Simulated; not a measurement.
# In2, r2SCAN: a self-consistent calculation at fixed positions

Program: an electronic-structure code (development build), plane waves with its own PAW datasets. The system is an isolated atom, molecule or cluster in a periodic box.

## Input

Lengths are in Å, energies in eV and positions fractional. Keys for the starting density, mixing and convergence are left out.

```yaml
crystal:
  lattice:
    - [13.092578, 0.0, 0.0]
    - [0.0, 10.480858, 0.0]
    - [0.0, 0.0, 12.346565]
  atoms:
    - { symbol: In, position: [0.71665, 0.980767, 0.440507] }
    - { symbol: In, position: [0.898796, 0.808226, 0.593647] }
kpoints:
  mp_grid: { grid: [1, 1, 1], shift: [0.0, 0.0, 0.0] }
magnetization:
  spin_polarized: false
scf:
  occupations: { method: cold, width: 0.0833 }
  lower_state_search: "off"
hamiltonian:
  pseudopotentials: { kind: paw }
  xc: r2scan
basis:
  ecutwfc: 500
```

## Result

- Free energy: -11219.6402 eV per cell, -5609.8201 eV per atom (its zero depends on the PAW datasets)
- Energy extrapolated to zero smearing: -11219.6402 eV per cell
- Valence electrons: 26
- k-points at the start of the run: 1
- Spin: not polarised

Electrons near each atom are the smooth valence density's integral over a sphere (radii in Å: In 1.40). The spheres may overlap, only waves up to 11 Å⁻¹ are summed, and the values aren't ionic charges.

| Atom | Electrons |
|---|---|
| In 1 | 11.25 |
| In 2 | 11.25 |

Long-wave Fourier components of the smooth valence density, as its integral over the cell times exp(-iG·r), in electrons:

| h k l | d, Å | Re | Im |
|---|---|---|---|
| 1 0 0 | 13.093 | 7.44 | 19.6 |
| 0 0 1 | 12.347 | -22.0 | 2.36 |
| 0 1 0 | 10.481 | 16.6 | 12.9 |
| 1 0 1 | 8.982 | -5.28 | -10.4 |
| 1 0 -1 | 8.982 | -6.10 | -23.4 |
| 1 1 0 | 8.182 | -7.07 | 22.8 |
| 1 -1 0 | 8.182 | 8.74 | 5.30 |
| 0 1 1 | 7.990 | -20.2 | -12.5 |
| 0 1 -1 | 7.990 | -8.69 | -8.43 |
| 1 1 1 | 6.820 | 3.84 | -19.7 |
| 1 1 -1 | 6.820 | 8.21 | -19.0 |
| 1 -1 1 | 6.820 | 0.65 | 0.30 |
| 1 -1 -1 | 6.820 | -14.7 | -11.2 |
| 2 0 0 | 6.546 | -6.88 | 6.10 |

This state isn't known to be the ground state.
